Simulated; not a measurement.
# InLi2Au, r2SCAN: a self-consistent calculation at fixed positions

Program: an electronic-structure code (development build), plane waves with its own PAW datasets. The cell is strained, with displaced atoms. It was generated, and needn't be a real material.

## Input

Lengths are in Å, energies in eV and positions fractional. Keys for the starting density, mixing and convergence are left out.

```yaml
crystal:
  lattice:
    - [-0.011995, 3.303907, 3.284475]
    - [3.279574, -0.001619, 3.274099]
    - [3.264524, 3.278482, 0.013431]
  atoms:
    - { symbol: In, position: [0.992172, 0.005157, 0.997724] }
    - { symbol: Li, position: [0.269726, 0.250648, 0.250418] }
    - { symbol: Au, position: [0.753482, 0.752655, 0.7407] }
    - { symbol: Li, position: [0.463189, 0.515568, 0.503694] }
kpoints:
  mp_grid: { grid: [5, 5, 5], shift: [0.0, 0.5, 0.0] }
magnetization:
  spin_polarized: false
scf:
  occupations: { method: methfessel_paxton, width: 0.0102 }
  lower_state_search: "off"
hamiltonian:
  pseudopotentials: { kind: paw }
  xc: r2scan
basis:
  ecutwfc: 500
```

## Result

- Free energy: -19187.6093 eV per cell, -4796.9023 eV per atom (its zero depends on the PAW datasets)
- Energy extrapolated to zero smearing: -19187.6093 eV per cell
- Valence electrons: 38
- k-points at the start of the run: 63
- Spin: not polarised

Electrons near each atom are the smooth valence density's integral over a sphere (radii in Å: In 1.40, Li 1.40, Au 1.40). The spheres may overlap, only waves up to 11 Å⁻¹ are summed, and the values aren't ionic charges.

| Atom | Electrons |
|---|---|
| In 1 | 11.51 |
| Li 2 | 2.66 |
| Au 3 | 17.88 |
| Li 4 | 2.69 |

Long-wave Fourier components of the smooth valence density, as its integral over the cell times exp(-iG·r), in electrons:

| h k l | d, Å | Re | Im |
|---|---|---|---|
| 1 0 0 | 3.807 | 7.03 | 11.9 |
| 0 1 0 | 3.791 | 7.16 | 11.8 |
| 1 1 1 | 3.788 | 7.47 | -11.8 |
| 0 0 1 | 3.768 | 6.06 | 12.0 |
| 1 0 1 | 3.292 | -4.51 | 0.73 |
| 0 1 1 | 3.278 | -4.47 | -0.91 |
| 1 1 0 | 3.272 | -4.45 | 1.13 |
| 1 -1 0 | 2.332 | 17.7 | 0.75 |
| 2 1 1 | 2.329 | 17.6 | 0.57 |
| 1 2 1 | 2.317 | 17.7 | -0.17 |
| 1 0 -1 | 2.315 | 17.5 | -0.30 |
| 1 1 2 | 2.313 | 17.6 | 0.87 |
| 0 1 -1 | 2.312 | 17.6 | -1.04 |
| 2 0 1 | 1.992 | 3.81 | -5.60 |

This state isn't known to be the ground state.
